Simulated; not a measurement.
# S16Ga3BIn4Cd4, r2SCAN: a self-consistent calculation at fixed positions

Program: an electronic-structure code (development build), plane waves with its own PAW datasets. The cell is a crystal's, with a point defect. It was generated, and needn't be a real material.

## Input

Lengths are in Å, energies in eV and positions fractional. Keys for the starting density, mixing and convergence are left out.

```yaml
crystal:
  lattice:
    - [5.558999, 3.183732, -0.004359]
    - [-3.869643, 6.650903, -0.126321]
    - [0.095563, -0.181878, 12.7317]
  atoms:
    - { symbol: S, position: [0.98414, 0.991482, 0.332991] }
    - { symbol: S, position: [0.988177, 0.493652, 0.343393] }
    - { symbol: S, position: [0.503193, 0.246756, 0.338313] }
    - { symbol: S, position: [0.488549, 0.730683, 0.330102] }
    - { symbol: S, position: [0.152274, 0.251768, 0.100446] }
    - { symbol: S, position: [0.173409, 0.74419, 0.108654] }
    - { symbol: S, position: [0.653794, 0.020886, 0.099144] }
    - { symbol: S, position: [0.689984, 0.510673, 0.104902] }
    - { symbol: Ga, position: [0.174567, 0.248842, 0.289495] }
    - { symbol: Ga, position: [0.172399, 0.756943, 0.283359] }
    - { symbol: B, position: [0.685316, 0.99999, 0.307448] }
    - { symbol: Ga, position: [0.657929, 0.498449, 0.287734] }
    - { symbol: In, position: [0.188745, 0.259686, 0.792057] }
    - { symbol: In, position: [0.170522, 0.7725, 0.808031] }
    - { symbol: In, position: [0.678584, 0.008768, 0.796436] }
    - { symbol: In, position: [0.656558, 0.512075, 0.815053] }
    - { symbol: Cd, position: [0.023285, 0.003634, 0.546125] }
    - { symbol: Cd, position: [0.987656, 0.513234, 0.555359] }
    - { symbol: Cd, position: [0.492171, 0.261776, 0.541092] }
    - { symbol: Cd, position: [0.503135, 0.742043, 0.548626] }
    - { symbol: S, position: [0.371374, 0.517031, 0.920256] }
    - { symbol: S, position: [0.344173, 0.009059, 0.92417] }
    - { symbol: S, position: [0.842405, 0.255364, 0.929607] }
    - { symbol: S, position: [0.818704, 0.754355, 0.9198] }
    - { symbol: S, position: [0.184659, 0.25535, 0.628164] }
    - { symbol: S, position: [0.215397, 0.755958, 0.621475] }
    - { symbol: S, position: [0.638502, 0.028307, 0.609015] }
    - { symbol: S, position: [0.672839, 0.499905, 0.60333] }
kpoints:
  mp_grid: { grid: [3, 3, 2], shift: [0.0, 0.0, 0.5] }
magnetization:
  spin_polarized: false
scf:
  occupations: { method: fermi_dirac }
  lower_state_search: "off"
hamiltonian:
  pseudopotentials: { kind: paw }
  xc: r2scan
total_charge: 1
basis:
  ecutwfc: 500
```

## Result

- Free energy: -81545.1672 eV per cell, -2912.3274 eV per atom (its zero depends on the PAW datasets)
- Energy extrapolated to zero smearing: -81544.9896 eV per cell
- Valence electrons: 269
- k-points at the start of the run: 9
- Spin: not polarised

Electrons near each atom are the smooth valence density's integral over a sphere (radii in Å: S 1.32, Ga 1.40, B 1.15, In 1.40, Cd 1.40). The spheres may overlap, only waves up to 11 Å⁻¹ are summed, and the values aren't ionic charges.

| Atom | Electrons |
|---|---|
| S 1 | 5.48 |
| S 2 | 5.43 |
| S 3 | 5.45 |
| S 4 | 5.52 |
| S 5 | 4.96 |
| S 6 | 5.07 |
| S 7 | 4.81 |
| S 8 | 5.01 |
| Ga 9 | 12.19 |
| Ga 10 | 12.43 |
| B 11 | 2.32 |
| Ga 12 | 12.45 |
| In 13 | 11.60 |
| In 14 | 11.41 |
| In 15 | 11.38 |
| In 16 | 11.55 |
| Cd 17 | 18.77 |
| Cd 18 | 19.05 |
| Cd 19 | 19.24 |
| Cd 20 | 19.24 |
| S 21 | 5.23 |
| S 22 | 5.09 |
| S 23 | 5.02 |
| S 24 | 5.13 |
| S 25 | 5.87 |
| S 26 | 5.82 |
| S 27 | 5.62 |
| S 28 | 5.86 |

Long-wave Fourier components of the smooth valence density, as its integral over the cell times exp(-iG·r), in electrons:

| h k l | d, Å | Re | Im |
|---|---|---|---|
| 0 0 1 | 12.727 | -57.5 | 22.7 |
| 0 1 0 | 7.691 | -11.1 | 0.21 |
| 0 1 -1 | 6.680 | 3.75 | -7.62 |
| 0 1 1 | 6.490 | 2.90 | 10.1 |
| 1 0 0 | 6.406 | -1.75 | -10.6 |
| 0 0 2 | 6.363 | 1.24 | -1.55 |
| 1 0 -1 | 5.725 | 5.84 | 10.1 |
| 1 0 1 | 5.719 | -5.05 | -0.94 |
| 0 1 -2 | 4.983 | 5.11 | 2.13 |
| 1 -1 0 | 4.939 | 8.71 | -13.4 |
| 1 1 0 | 4.906 | 7.92 | -12.0 |
| 0 1 2 | 4.826 | 4.69 | -2.63 |
| 1 -1 1 | 4.635 | -10.2 | 2.74 |
| 1 1 -1 | 4.612 | 5.59 | 8.93 |

This state isn't known to be the ground state.
